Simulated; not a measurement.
# Se4MnInCd, r2SCAN: a self-consistent calculation at fixed positions

Program: an electronic-structure code (development build), plane waves with its own PAW datasets. The cell is a known structure type with other elements put in, then strained and with its atoms displaced. It was generated, and needn't be a real material.

## Input

Lengths are in Å, energies in eV and positions fractional. Keys for the starting density, mixing and convergence are left out.

```yaml
crystal:
  lattice:
    - [4.214213, -0.131555, -0.113541]
    - [-2.221036, 3.675508, 0.111285]
    - [-0.369044, 0.204601, 12.71117]
  atoms:
    - { symbol: Se, position: [0.059479, 0.008183, 0.340711] }
    - { symbol: Se, position: [0.318315, 0.620193, 0.099984] }
    - { symbol: Mn, position: [0.337338, 0.672206, 0.310059] }
    - { symbol: In, position: [0.357966, 0.619249, 0.812259] }
    - { symbol: Cd, position: [0.980849, 0.919196, 0.543232] }
    - { symbol: Se, position: [0.653356, 0.342084, 0.921425] }
    - { symbol: Se, position: [0.310601, 0.664636, 0.63024] }
kpoints:
  mp_grid: { grid: [5, 5, 2], shift: [0.5, 0.0, 0.0] }
magnetization:
  spin_polarized: false
scf:
  occupations: { method: methfessel_paxton, width: 0.139 }
  lower_state_search: "off"
hamiltonian:
  pseudopotentials: { kind: paw }
  xc: r2scan
basis:
  ecutwfc: 500
```

## Result

- Free energy: -39695.0733 eV per cell, -5670.7248 eV per atom (its zero depends on the PAW datasets)
- Energy extrapolated to zero smearing: -39695.0722 eV per cell
- Valence electrons: 112
- k-points at the start of the run: 26
- Spin: not polarised

Electrons near each atom are the smooth valence density's integral over a sphere (radii in Å: Se 1.40, Mn 1.40, In 1.40, Cd 1.40). The spheres may overlap, only waves up to 11 Å⁻¹ are summed, and the values aren't ionic charges.

| Atom | Electrons |
|---|---|
| Se 1 | 15.15 |
| Se 2 | 14.67 |
| Mn 3 | 14.23 |
| In 4 | 11.53 |
| Cd 5 | 18.79 |
| Se 6 | 14.90 |
| Se 7 | 15.34 |

Long-wave Fourier components of the smooth valence density, as its integral over the cell times exp(-iG·r), in electrons:

| h k l | d, Å | Re | Im |
|---|---|---|---|
| 0 0 1 | 12.693 | -12.0 | -0.44 |
| 0 0 2 | 6.346 | 3.04 | 4.78 |
| 0 0 3 | 4.231 | 11.2 | 20.1 |
| 1 -1 0 | 3.732 | 3.16 | 19.1 |
| 1 -1 -1 | 3.643 | -24.3 | 6.38 |
| 0 1 0 | 3.603 | -8.11 | 31.1 |
| 1 0 0 | 3.537 | -1.69 | -31.1 |
| 1 -1 1 | 3.521 | -14.9 | -6.49 |
| 0 1 1 | 3.493 | -24.2 | -27.0 |
| 0 1 -1 | 3.441 | -31.0 | -7.31 |
| 1 0 -1 | 3.436 | -16.8 | 17.4 |
| 1 0 1 | 3.380 | -36.0 | 0.74 |
| 1 -1 -2 | 3.310 | -8.68 | -24.7 |
| 0 0 4 | 3.173 | -25.2 | -34.1 |

This state isn't known to be the ground state.
